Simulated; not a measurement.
# Rb2AuCs2S2Ag2, RPBE: a self-consistent calculation at fixed positions

Program: an electronic-structure code (development build), plane waves with its own PAW datasets. The cell is a stack of two films. It was generated, and needn't be a real material.

## Input

Lengths are in Å, energies in eV and positions fractional. Keys for the starting density, mixing and convergence are left out.

```yaml
crystal:
  lattice:
    - [8.121432, 0.03187, -0.013337]
    - [0.534106, -4.630797, 0.015687]
    - [-0.015715, -0.035173, 9.660776]
  atoms:
    - { symbol: Rb, position: [0.498073, 0.723098, 0.239528] }
    - { symbol: Rb, position: [0.982815, 0.923421, 0.348143] }
    - { symbol: Au, position: [0.170926, 0.375479, 0.052334] }
    - { symbol: Cs, position: [0.027988, 0.974582, 0.864955] }
    - { symbol: Cs, position: [0.735101, 0.446141, 0.537866] }
    - { symbol: S, position: [0.583865, 0.053697, 0.834698] }
    - { symbol: S, position: [0.209041, 0.496584, 0.546382] }
    - { symbol: Ag, position: [0.410335, 0.993473, 0.626623] }
    - { symbol: Ag, position: [0.410868, 0.420768, 0.811792] }
kpoints:
  mp_grid: { grid: [3, 4, 2], shift: [0.5, 0.0, 0.0] }
magnetization:
  spin_polarized: false
scf:
  occupations: { method: fermi_dirac }
  lower_state_search: "off"
hamiltonian:
  pseudopotentials: { kind: paw }
  xc: rpbe
basis:
  ecutwfc: 420
```

## Result

- Free energy: -48081.9635 eV per cell, -5342.4404 eV per atom (its zero depends on the PAW datasets)
- Energy extrapolated to zero smearing: -48081.9192 eV per cell
- Valence electrons: 105
- k-points at the start of the run: 14
- Spin: not polarised

Electrons near each atom are the smooth valence density's integral over a sphere (radii in Å: Rb 1.40, Au 1.40, Cs 1.40, S 1.32, Ag 1.40). The spheres may overlap, only waves up to 11 Å⁻¹ are summed, and the values aren't ionic charges.

| Atom | Electrons |
|---|---|
| Rb 1 | 7.44 |
| Rb 2 | 7.47 |
| Au 3 | 17.81 |
| Cs 4 | 6.73 |
| Cs 5 | 6.71 |
| S 6 | 5.50 |
| S 7 | 5.13 |
| Ag 8 | 17.98 |
| Ag 9 | 18.24 |

Long-wave Fourier components of the smooth valence density, as its integral over the cell times exp(-iG·r), in electrons:

| h k l | d, Å | Re | Im |
|---|---|---|---|
| 0 0 1 | 9.661 | 2.20 | 23.6 |
| 1 0 0 | 8.072 | -18.5 | -30.5 |
| 1 0 -1 | 6.207 | 0.05 | 11.1 |
| 1 0 1 | 6.182 | 18.3 | -36.3 |
| 0 0 2 | 4.830 | -1.60 | -4.77 |
| 0 1 0 | 4.633 | -4.69 | -11.4 |
| 1 1 0 | 4.225 | -10.4 | 9.09 |
| 0 1 1 | 4.189 | -3.41 | -9.31 |
| 0 1 -1 | 4.166 | -26.7 | -16.2 |
| 1 0 -2 | 4.152 | 32.2 | -11.4 |
| 1 0 2 | 4.137 | 8.31 | 2.45 |
| 2 0 0 | 4.036 | 14.4 | 7.99 |
| 1 1 1 | 3.877 | -13.2 | 13.4 |
| 1 1 -1 | 3.865 | 6.62 | 15.0 |

This state isn't known to be the ground state.
